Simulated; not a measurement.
# Ge4Rh4Lu4, PBE: a self-consistent calculation at fixed positions

Program: an electronic-structure code (development build), plane waves with its own PAW datasets. The cell is strained, with displaced atoms. It was generated, and needn't be a real material.

## Input

Lengths are in Å, energies in eV and positions fractional. Keys for the starting density, mixing and convergence are left out.

```yaml
crystal:
  lattice:
    - [6.851314, -0.040596, 0.135719]
    - [-0.025409, 4.282152, 0.00375]
    - [0.150972, 0.006665, 7.616758]
  atoms:
    - { symbol: Ge, position: [0.799365, 0.217565, 0.609404] }
    - { symbol: Ge, position: [0.672496, 0.721645, 0.106338] }
    - { symbol: Ge, position: [0.290425, 0.259678, 0.875929] }
    - { symbol: Ge, position: [0.187497, 0.724873, 0.397641] }
    - { symbol: Rh, position: [0.157206, 0.219524, 0.554085] }
    - { symbol: Rh, position: [0.354592, 0.718765, 0.074617] }
    - { symbol: Rh, position: [0.661977, 0.22698, 0.923335] }
    - { symbol: Rh, position: [0.817106, 0.691567, 0.46505] }
    - { symbol: Lu, position: [0.465862, 0.242742, 0.301905] }
    - { symbol: Lu, position: [0.98859, 0.739594, 0.820417] }
    - { symbol: Lu, position: [0.033639, 0.273054, 0.208379] }
    - { symbol: Lu, position: [0.459336, 0.737152, 0.714471] }
kpoints:
  mp_grid: { grid: [3, 4, 3], shift: [0.0, 0.0, 0.0] }
magnetization:
  spin_polarized: false
scf:
  occupations: { method: cold, width: 0.0262 }
  lower_state_search: "off"
hamiltonian:
  pseudopotentials: { kind: paw }
  xc: pbe
basis:
  ecutwfc: 420
```

## Result

- Free energy: -101730.1736 eV per cell, -8477.5145 eV per atom (its zero depends on the PAW datasets)
- Energy extrapolated to zero smearing: -101730.1733 eV per cell
- Valence electrons: 224
- k-points at the start of the run: 19
- Spin: not polarised

Electrons near each atom are the smooth valence density's integral over a sphere (radii in Å: Ge 1.40, Rh 1.40, Lu 1.40). The spheres may overlap, only waves up to 11 Å⁻¹ are summed, and the values aren't ionic charges.

| Atom | Electrons |
|---|---|
| Ge 1 | 13.33 |
| Ge 2 | 13.36 |
| Ge 3 | 13.27 |
| Ge 4 | 13.38 |
| Rh 5 | 16.52 |
| Rh 6 | 16.57 |
| Rh 7 | 16.39 |
| Rh 8 | 16.39 |
| Lu 9 | 22.97 |
| Lu 10 | 22.86 |
| Lu 11 | 22.94 |
| Lu 12 | 23.00 |

Long-wave Fourier components of the smooth valence density, as the integral over the cell of the density times exp(-iG·r), in electrons:

| h k l | d, Å | Re | Im |
|---|---|---|---|
| 0 0 1 | 7.612 | 0.15 | 2.75 |
| 1 0 0 | 6.847 | -2.47 | -12.4 |
| 1 0 1 | 5.194 | -23.1 | 2.92 |
| 1 0 -1 | 4.993 | -6.99 | 0.03 |
| 0 1 0 | 4.282 | -10.2 | -0.70 |
| 0 0 2 | 3.806 | -18.1 | 6.48 |
| 0 1 1 | 3.735 | -29.1 | 11.8 |
| 0 1 -1 | 3.729 | 25.3 | -0.49 |
| 1 -1 0 | 3.650 | 2.98 | 4.30 |
| 1 1 0 | 3.611 | -7.33 | -2.96 |
| 2 0 0 | 3.424 | 16.2 | 5.79 |
| 1 0 2 | 3.384 | 14.0 | 16.9 |
| 1 -1 1 | 3.316 | -3.68 | 0.02 |
| 1 1 1 | 3.292 | 1.20 | 17.0 |

This state isn't known to be the ground state.
